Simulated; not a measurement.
# SH2, r2SCAN: a self-consistent calculation at fixed positions

Program: an electronic-structure code (development build), plane waves with its own PAW datasets. The system is an isolated atom, molecule or cluster in a periodic box.

## Input

Lengths are in Å, energies in eV and positions fractional. Keys for the starting density, mixing and convergence are left out.

```yaml
crystal:
  lattice:
    - [11.354988, 0.0, 0.0]
    - [0.0, 11.507577, 0.0]
    - [0.0, 0.0, 12.411258]
  atoms:
    - { symbol: S, position: [0.462980133, 0.543158917, 0.505321438] }
    - { symbol: H, position: [0.537019867, 0.511923665, 0.423577844] }
    - { symbol: H, position: [0.502130402, 0.456841083, 0.576422156] }
kpoints:
  mp_grid: { grid: [1, 1, 1], shift: [0.0, 0.0, 0.0] }
magnetization:
  spin_polarized: false
scf:
  occupations: { method: fixed }
  lower_state_search: "off"
hamiltonian:
  pseudopotentials: { kind: paw }
  xc: r2scan
basis:
  ecutwfc: 500
```

## Result

- Free energy: -937.9293 eV per cell, -312.6431 eV per atom (its zero depends on the PAW datasets)
- Valence electrons: 8
- k-points at the start of the run: 1
- Spin: not polarised

Electrons near each atom are the smooth valence density's integral over a sphere (radii in Å: S 1.32, H 0.66). The spheres may overlap, only waves up to 11 Å⁻¹ are summed, and the values aren't ionic charges.

| Atom | Electrons |
|---|---|
| S 1 | 5.55 |
| H 2 | 0.74 |
| H 3 | 0.70 |

Long-wave Fourier components of the smooth valence density, as its integral over the cell times exp(-iG·r), in electrons:

| h k l | d, Å | Re | Im |
|---|---|---|---|
| 0 0 1 | 12.411 | -7.47 | 0.20 |
| 0 1 0 | 11.508 | -7.32 | 1.40 |
| 1 0 0 | 11.355 | -7.37 | -1.13 |
| 0 1 1 | 8.438 | 6.88 | -1.50 |
| 0 1 -1 | 8.438 | 6.79 | -1.18 |
| 1 0 1 | 8.378 | 6.97 | 0.90 |
| 1 0 -1 | 8.378 | 6.79 | 1.29 |
| 1 1 0 | 8.083 | 7.03 | -0.25 |
| 1 -1 0 | 8.083 | 6.48 | 2.30 |
| 1 1 1 | 6.773 | -6.70 | 0.41 |
| 1 1 -1 | 6.773 | -6.44 | 0.06 |
| 1 -1 1 | 6.773 | -6.07 | -2.07 |
| 1 -1 -1 | 6.773 | -5.99 | -2.36 |
| 0 0 2 | 6.206 | 6.07 | -0.34 |

This state isn't known to be the ground state.
